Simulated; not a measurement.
# Cl8Yb6Co, r2SCAN: a self-consistent calculation at fixed positions

Program: an electronic-structure code (development build), plane waves with its own PAW datasets. The cell is a known structure type with other elements put in, at an estimated volume. It was generated, and needn't be a real material.

## Input

Lengths are in Å, energies in eV and positions fractional. Keys for the starting density, mixing and convergence are left out.

```yaml
crystal:
  lattice:
    - [0.0, 5.5431273, 5.5431273]
    - [5.5431273, 0.0, 5.5431273]
    - [5.5431273, 5.5431273, 0.0]
  atoms:
    - { symbol: Cl, position: [0.757, 0.243, 0.243] }
    - { symbol: Cl, position: [0.243, 0.757, 0.243] }
    - { symbol: Cl, position: [0.243, 0.757, 0.757] }
    - { symbol: Cl, position: [0.757, 0.243, 0.757] }
    - { symbol: Cl, position: [0.243, 0.243, 0.757] }
    - { symbol: Cl, position: [0.757, 0.757, 0.243] }
    - { symbol: Cl, position: [0.25, 0.25, 0.25] }
    - { symbol: Cl, position: [0.75, 0.75, 0.75] }
    - { symbol: Yb, position: [0.5, 0.0, 0.0] }
    - { symbol: Yb, position: [0.5, 0.0, 0.5] }
    - { symbol: Yb, position: [0.0, 0.5, 0.5] }
    - { symbol: Yb, position: [0.0, 0.5, 0.0] }
    - { symbol: Yb, position: [0.5, 0.5, 0.0] }
    - { symbol: Yb, position: [0.0, 0.0, 0.5] }
    - { symbol: Co, position: [0.0, 0.0, 0.0] }
kpoints:
  mp_grid: { grid: [3, 3, 3], shift: [0.0, 0.0, 0.0] }
magnetization:
  spin_polarized: false
scf:
  occupations: { method: fermi_dirac }
  lower_state_search: standard
hamiltonian:
  pseudopotentials: { kind: paw }
  xc: r2scan
basis:
  ecutwfc: 500
```

## Result

- Free energy: -96657.1330 eV per cell, -6443.8089 eV per atom (its zero depends on the PAW datasets)
- Energy extrapolated to zero smearing: -96656.9238 eV per cell
- Valence electrons: 217
- k-points at the start of the run: 4
- Spin: not polarised

Electrons near each atom are the smooth valence density's integral over a sphere (radii in Å: Cl 1.28, Yb 1.40, Co 1.39). The spheres may overlap, only waves up to 11 Å⁻¹ are summed, and the values aren't ionic charges.

| Atom | Electrons |
|---|---|
| Cl 1 | 6.31 |
| Cl 2 | 6.31 |
| Cl 3 | 6.31 |
| Cl 4 | 6.31 |
| Cl 5 | 6.31 |
| Cl 6 | 6.31 |
| Cl 7 | 6.38 |
| Cl 8 | 6.38 |
| Yb 9 | 22.15 |
| Yb 10 | 22.15 |
| Yb 11 | 22.15 |
| Yb 12 | 22.15 |
| Yb 13 | 22.15 |
| Yb 14 | 22.15 |
| Co 15 | 16.18 |

Long-wave Fourier components of the smooth valence density, as its integral over the cell times exp(-iG·r), in electrons:

| h k l | d, Å | Re | Im |
|---|---|---|---|
| 0 0 1 | 6.401 | 17.4 | 0.00 |
| 0 1 0 | 6.401 | 17.4 | 0.00 |
| 1 0 0 | 6.401 | 17.4 | 0.00 |
| 1 1 1 | 6.401 | 17.4 | 0.00 |
| 0 1 1 | 5.543 | -26.3 | 0.00 |
| 1 0 1 | 5.543 | -26.3 | 0.00 |
| 1 1 0 | 5.543 | -26.3 | 0.00 |
| 0 1 -1 | 3.920 | -23.4 | 0.00 |
| 1 0 -1 | 3.920 | -23.4 | 0.00 |
| 1 1 2 | 3.920 | -23.4 | 0.00 |
| 1 -1 0 | 3.920 | -23.4 | 0.00 |
| 1 2 1 | 3.920 | -23.4 | 0.00 |
| 2 1 1 | 3.920 | -23.4 | 0.00 |
| 0 1 2 | 3.343 | 13.0 | 0.00 |

This state isn't known to be the ground state.
